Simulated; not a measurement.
# O5Be5Bi, r2SCAN: a self-consistent calculation at fixed positions

Program: an electronic-structure code (development build), plane waves with its own PAW datasets. The cell is a known structure type with other elements put in, at an estimated volume. It was generated, and needn't be a real material.

## Input

Lengths are in Å, energies in eV and positions fractional. Keys for the starting density, mixing and convergence are left out.

```yaml
crystal:
  lattice:
    - [0.0, 3.97022, 0.0]
    - [4.768476, -1.98511, 0.0]
    - [1.897187, 0.0, -5.360448]
  atoms:
    - { symbol: O, position: [0.501, 0.002, 0.929] }
    - { symbol: O, position: [0.833, 0.666, 0.307] }
    - { symbol: Be, position: [0.287, 0.574, 0.337] }
    - { symbol: Bi, position: [0.0, 0.0, 0.0] }
    - { symbol: Be, position: [0.717, 0.434, 0.655] }
    - { symbol: O, position: [0.154, 0.308, 0.664] }
    - { symbol: Be, position: [0.989, 0.978, 0.457] }
    - { symbol: Be, position: [0.67, 0.34, 0.148] }
    - { symbol: O, position: [0.849, 0.698, 0.809] }
    - { symbol: O, position: [0.139, 0.278, 0.162] }
    - { symbol: Be, position: [0.293, 0.586, 0.862] }
kpoints:
  mp_grid: { grid: [5, 4, 4], shift: [0.0, 0.0, 0.0] }
magnetization:
  spin_polarized: false
scf:
  occupations: { method: gaussian, width: 0.0245 }
  lower_state_search: "off"
hamiltonian:
  pseudopotentials: { kind: paw }
  xc: r2scan
basis:
  ecutwfc: 500
```

## Result

- Free energy: -15708.6825 eV per cell, -1428.0620 eV per atom (its zero depends on the PAW datasets)
- Energy extrapolated to zero smearing: -15708.6823 eV per cell
- Valence electrons: 55
- k-points at the start of the run: 42
- Spin: not polarised

Electrons near each atom are the smooth valence density's integral over a sphere (radii in Å: O 0.95, Be 1.31, Bi 1.40). The spheres may overlap, only waves up to 11 Å⁻¹ are summed, and the values aren't ionic charges.

| Atom | Electrons |
|---|---|
| O 1 | 5.85 |
| O 2 | 5.86 |
| Be 3 | 1.99 |
| Bi 4 | 14.23 |
| Be 5 | 2.26 |
| O 6 | 5.81 |
| Be 7 | 2.01 |
| Be 8 | 1.86 |
| O 9 | 5.80 |
| O 10 | 5.96 |
| Be 11 | 2.07 |

Long-wave Fourier components of the smooth valence density, as its integral over the cell times exp(-iG·r), in electrons:

| h k l | d, Å | Re | Im |
|---|---|---|---|
| 0 0 1 | 5.360 | 15.8 | 1.91 |
| 0 1 0 | 4.495 | 6.98 | -0.74 |
| 0 1 1 | 4.203 | 14.2 | 1.49 |
| 1 0 0 | 3.632 | 15.3 | 0.47 |
| 1 -1 0 | 3.632 | 15.3 | -0.47 |
| 1 0 1 | 3.215 | 4.53 | -1.87 |
| 1 -1 -1 | 3.215 | 4.53 | 1.88 |
| 0 1 -1 | 2.988 | 12.7 | -1.87 |
| 1 0 -1 | 2.834 | 3.23 | 1.72 |
| 1 -1 1 | 2.834 | 3.24 | -1.72 |
| 0 1 2 | 2.739 | 1.23 | 1.25 |
| 0 0 2 | 2.680 | -0.44 | 1.66 |
| 1 1 1 | 2.439 | 1.16 | -1.98 |
| 1 -2 -1 | 2.439 | 1.15 | 1.98 |

This state isn't known to be the ground state.
